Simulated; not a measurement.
# H2La2Ho2Ga2, r2SCAN +U: a self-consistent calculation at fixed positions

Program: an electronic-structure code (development build), plane waves with its own PAW datasets. The cell is a known structure type with other elements put in, at an estimated volume. It was generated, and needn't be a real material.

## Input

Lengths are in Å, energies in eV and positions fractional. Keys for the starting density, mixing and convergence are left out.

```yaml
crystal:
  lattice:
    - [0.0, 7.70698894, 0.0]
    - [4.44963389, 0.0, 0.0]
    - [0.0, 0.0, 5.25628861]
  atoms:
    - { symbol: H, position: [0.16665, 0.50005, 0.9067] }
    - { symbol: H, position: [0.66665, 5.0e-05, 0.9067] }
    - { symbol: La, position: [0.33335, 0.99995, 0.4352] }
    - { symbol: La, position: [0.83335, 0.49995, 0.4352] }
    - { symbol: Ho, position: [0.0, 0.0, 0.0], spin: 4.0 }
    - { symbol: Ho, position: [0.5, 0.5, 0.0], spin: 4.0 }
    - { symbol: Ga, position: [0.16665, 0.50005, 0.5567] }
    - { symbol: Ga, position: [0.66665, 5.0e-05, 0.5567] }
kpoints:
  mp_grid: { grid: [3, 4, 4], shift: [0.5, 0.0, 0.5] }
magnetization:
  spin_polarized: true
scf:
  occupations: { method: fermi_dirac }
hamiltonian:
  pseudopotentials: { kind: paw }
  xc: r2scan
  hubbard:
    projectors: all-electron-ortho-atomic
    sites: [{ species: Ho, l: f, u_eff: 7.36 }]
basis:
  ecutwfc: 500
```

## Result

- Free energy: -42802.4042 eV per cell, -5350.3005 eV per atom (its zero depends on the PAW datasets)
- Energy extrapolated to zero smearing: -42802.3028 eV per cell
- Valence electrons: 92
- k-points at the start of the run: 24
- Spin: collinear
- Total spin moment of the cell: about 9.8 μB

Electrons near each atom are the smooth valence density's integral over a sphere (radii in Å: H 0.66, La 1.40, Ho 1.40, Ga 1.40). The spheres may overlap, only waves up to 11 Å⁻¹ are summed, and the values aren't ionic charges. The spin moments are the program's own, from other spheres that don't overlap.

| Atom | Electrons | Spin moment, μB |
|---|---|---|
| H 1 | 0.59 | 0.00 |
| H 2 | 0.59 | 0.00 |
| La 3 | 8.47 | 0.07 |
| La 4 | 8.47 | 0.07 |
| Ho 5 | 18.59 | 4.16 |
| Ho 6 | 18.59 | 4.16 |
| Ga 7 | 12.41 | 0.00 |
| Ga 8 | 12.41 | 0.00 |

Long-wave Fourier components of the smooth valence density, as its integral over the cell times exp(-iG·r), in electrons:

| h k l | d, Å | Re | Im |
|---|---|---|---|
| 0 0 1 | 5.256 | 0.97 | 2.94 |
| 1 1 0 | 3.853 | 14.1 | 9.39 |
| 1 -1 0 | 3.853 | 14.1 | 9.39 |
| 2 0 0 | 3.853 | 14.1 | -9.39 |
| 1 1 1 | 3.108 | 30.0 | -9.30 |
| 1 1 -1 | 3.108 | 48.2 | -5.55 |
| 1 -1 1 | 3.108 | 30.0 | -9.29 |
| 1 -1 -1 | 3.108 | 48.2 | -5.54 |
| 2 0 1 | 3.108 | 48.2 | 5.55 |
| 2 0 -1 | 3.108 | 30.0 | 9.30 |
| 0 0 2 | 2.628 | 42.0 | -5.21 |
| 0 2 0 | 2.225 | 40.8 | -0.01 |
| 3 1 0 | 2.225 | 40.8 | 0.00 |
| 3 -1 0 | 2.225 | 40.8 | 0.01 |

A later search on this cell and these settings reached a lower state, so the state above isn't the ground state. An open f shell has many self-consistent states, and a run often ends in a higher one.
